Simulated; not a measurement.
# SbBa2O6Nd, PBE: a self-consistent calculation at fixed positions

Program: an electronic-structure code (development build), plane waves with its own PAW datasets. The cell is a slab in vacuum. It was generated, and needn't be a real material.

## Input

Lengths are in Å, energies in eV and positions fractional. Keys for the starting density, mixing and convergence are left out.

```yaml
crystal:
  lattice:
    - [5.930376, 0.0, 0.0]
    - [2.863013, 5.218488, 0.0]
    - [0.0, 0.0, 14.045562]
  atoms:
    - { symbol: Sb, position: [0.03584, 0.040287, 0.04425] }
    - { symbol: Ba, position: [0.369541, 0.377307, 0.126786] }
    - { symbol: Ba, position: [0.032332, 0.038005, 0.307198] }
    - { symbol: O, position: [0.877987, 0.354334, 0.122326] }
    - { symbol: O, position: [0.351372, 0.885192, 0.124091] }
    - { symbol: O, position: [0.52455, 0.057581, 0.310227] }
    - { symbol: O, position: [0.046571, 0.524655, 0.30861] }
    - { symbol: O, position: [0.525577, 0.532424, 0.309671] }
    - { symbol: O, position: [0.883079, 0.880725, 0.12224] }
    - { symbol: Nd, position: [0.699792, 0.70982, 0.215755] }
kpoints:
  mp_grid: { grid: [4, 4, 1], shift: [0.0, 0.5, 0.0] }
magnetization:
  spin_polarized: true
scf:
  occupations: { method: fermi_dirac }
hamiltonian:
  pseudopotentials: { kind: paw }
  xc: pbe
basis:
  ecutwfc: 420
```

## Result

- Free energy: -29124.1795 eV per cell, -2912.4179 eV per atom (its zero depends on the PAW datasets)
- Energy extrapolated to zero smearing: -29124.1502 eV per cell
- Valence electrons: 85
- k-points at the start of the run: 8
- Spin: collinear
- Total spin moment of the cell: about 1.0 μB

Electrons near each atom are the smooth valence density's integral over a sphere (radii in Å: Sb 1.40, Ba 1.40, O 0.95, Nd 1.40). The spheres may overlap, only waves up to 11 Å⁻¹ are summed, and the values aren't ionic charges. The spin moments are the program's own, from other spheres that don't overlap.

| Atom | Electrons | Spin moment, μB |
|---|---|---|
| Sb 1 | 13.55 | 0.00 |
| Ba 2 | 7.33 | 0.01 |
| Ba 3 | 7.31 | 0.01 |
| O 4 | 5.69 | -0.02 |
| O 5 | 5.69 | -0.02 |
| O 6 | 5.44 | -0.42 |
| O 7 | 5.45 | -0.41 |
| O 8 | 5.44 | -0.43 |
| O 9 | 5.72 | -0.02 |
| Nd 10 | 11.84 | 2.23 |

Long-wave Fourier components of the smooth valence density, as its integral over the cell times exp(-iG·r), in electrons:

| h k l | d, Å | Re | Im |
|---|---|---|---|
| 0 0 1 | 14.046 | 26.1 | -61.8 |
| 0 0 2 | 7.023 | -18.1 | -20.0 |
| 0 1 0 | 5.218 | 9.73 | 4.09 |
| 1 0 0 | 5.199 | 9.50 | 4.43 |
| 1 1 0 | 5.113 | 4.41 | -9.72 |
| 0 1 1 | 4.892 | 17.1 | -2.15 |
| 0 1 -1 | 4.892 | 4.44 | 0.01 |
| 1 0 1 | 4.876 | 17.3 | -1.73 |
| 1 0 -1 | 4.876 | 4.59 | -0.24 |
| 1 1 1 | 4.804 | 3.40 | -2.74 |
| 1 1 -1 | 4.804 | 14.6 | -9.78 |
| 0 0 3 | 4.682 | 6.55 | -6.89 |
| 0 1 2 | 4.189 | 13.5 | -14.6 |
| 0 1 -2 | 4.189 | 9.09 | -3.66 |

This state isn't known to be the ground state. An open f shell has many self-consistent states, and a run often ends in a higher one.
